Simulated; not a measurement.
# Pu10Pt6, revPBE: a self-consistent calculation at fixed positions

Program: an electronic-structure code (development build), plane waves with its own PAW datasets. The cell matches entry 1523243 of the Crystallography Open Database, at 1.018 times its volume per atom.

## Input

Lengths are in Å, energies in eV and positions fractional. Keys for the starting density, mixing and convergence are left out.

```yaml
crystal:
  lattice:
    - [8.54069, 0.0, 0.0]
    - [-4.270345, 7.39645582, 0.0]
    - [0.0, 0.0, 6.1304259]
  atoms:
    - { symbol: Pu, position: [0.24, 0.0, 0.25] }
    - { symbol: Pu, position: [0.24, 0.24, 0.75] }
    - { symbol: Pu, position: [0.0, 0.24, 0.25] }
    - { symbol: Pu, position: [0.76, 0.0, 0.75] }
    - { symbol: Pu, position: [0.76, 0.76, 0.25] }
    - { symbol: Pu, position: [0.0, 0.76, 0.75] }
    - { symbol: Pt, position: [0.606, 0.0, 0.25] }
    - { symbol: Pt, position: [0.606, 0.606, 0.75] }
    - { symbol: Pt, position: [0.0, 0.606, 0.25] }
    - { symbol: Pt, position: [0.394, 0.0, 0.75] }
    - { symbol: Pt, position: [0.394, 0.394, 0.25] }
    - { symbol: Pt, position: [0.0, 0.394, 0.75] }
    - { symbol: Pu, position: [0.3333, 0.6667, 0.0] }
    - { symbol: Pu, position: [0.6666, 0.3333, 0.5] }
    - { symbol: Pu, position: [0.6667, 0.3333, 0.0] }
    - { symbol: Pu, position: [0.3334, 0.6667, 0.5] }
kpoints:
  mp_grid: { grid: [3, 3, 3], shift: [0.0, 0.0, 0.5] }
magnetization:
  spin_polarized: false
scf:
  occupations: { method: fermi_dirac, width: 0.0309 }
  lower_state_search: "off"
hamiltonian:
  pseudopotentials: { kind: paw }
  xc: revpbe
basis:
  ecutwfc: 420
```

## Result

- Free energy: -226045.0648 eV per cell, -14127.8165 eV per atom (its zero depends on the PAW datasets)
- Energy extrapolated to zero smearing: -226044.8050 eV per cell
- Valence electrons: 268
- k-points at the start of the run: 10
- Spin: not polarised

Electrons near each atom are the smooth valence density's integral over a sphere (radii in Å: Pu 1.40, Pt 1.40). The spheres may overlap, only waves up to 11 Å⁻¹ are summed, and the values aren't ionic charges.

| Atom | Electrons |
|---|---|
| Pu 1 | 13.20 |
| Pu 2 | 13.20 |
| Pu 3 | 13.20 |
| Pu 4 | 13.20 |
| Pu 5 | 13.20 |
| Pu 6 | 13.20 |
| Pt 7 | 17.00 |
| Pt 8 | 17.00 |
| Pt 9 | 17.00 |
| Pt 10 | 17.00 |
| Pt 11 | 17.00 |
| Pt 12 | 17.00 |
| Pu 13 | 13.34 |
| Pu 14 | 13.34 |
| Pu 15 | 13.34 |
| Pu 16 | 13.34 |

Long-wave Fourier components of the smooth valence density, as the integral over the cell of the density times exp(-iG·r), in electrons:

| h k l | d, Å | Re | Im |
|---|---|---|---|
| 0 1 0 | 7.396 | -15.4 | 0.00 |
| 1 0 0 | 7.396 | -15.4 | 0.00 |
| 1 -1 0 | 7.396 | -15.4 | 0.00 |
| 1 1 0 | 4.270 | -12.9 | 0.00 |
| 1 -2 0 | 4.270 | -12.9 | 0.00 |
| 2 -1 0 | 4.270 | -12.9 | 0.00 |
| 0 2 0 | 3.698 | 0.58 | 0.00 |
| 2 0 0 | 3.698 | 0.60 | 0.00 |
| 2 -2 0 | 3.698 | 0.60 | 0.00 |
| 1 1 1 | 3.504 | 21.4 | 0.00 |
| 1 1 -1 | 3.504 | -21.4 | 0.00 |
| 1 -2 1 | 3.504 | 21.4 | 0.00 |
| 1 -2 -1 | 3.504 | -21.4 | 0.00 |
| 2 -1 1 | 3.504 | -21.4 | 0.00 |

This state isn't known to be the ground state.
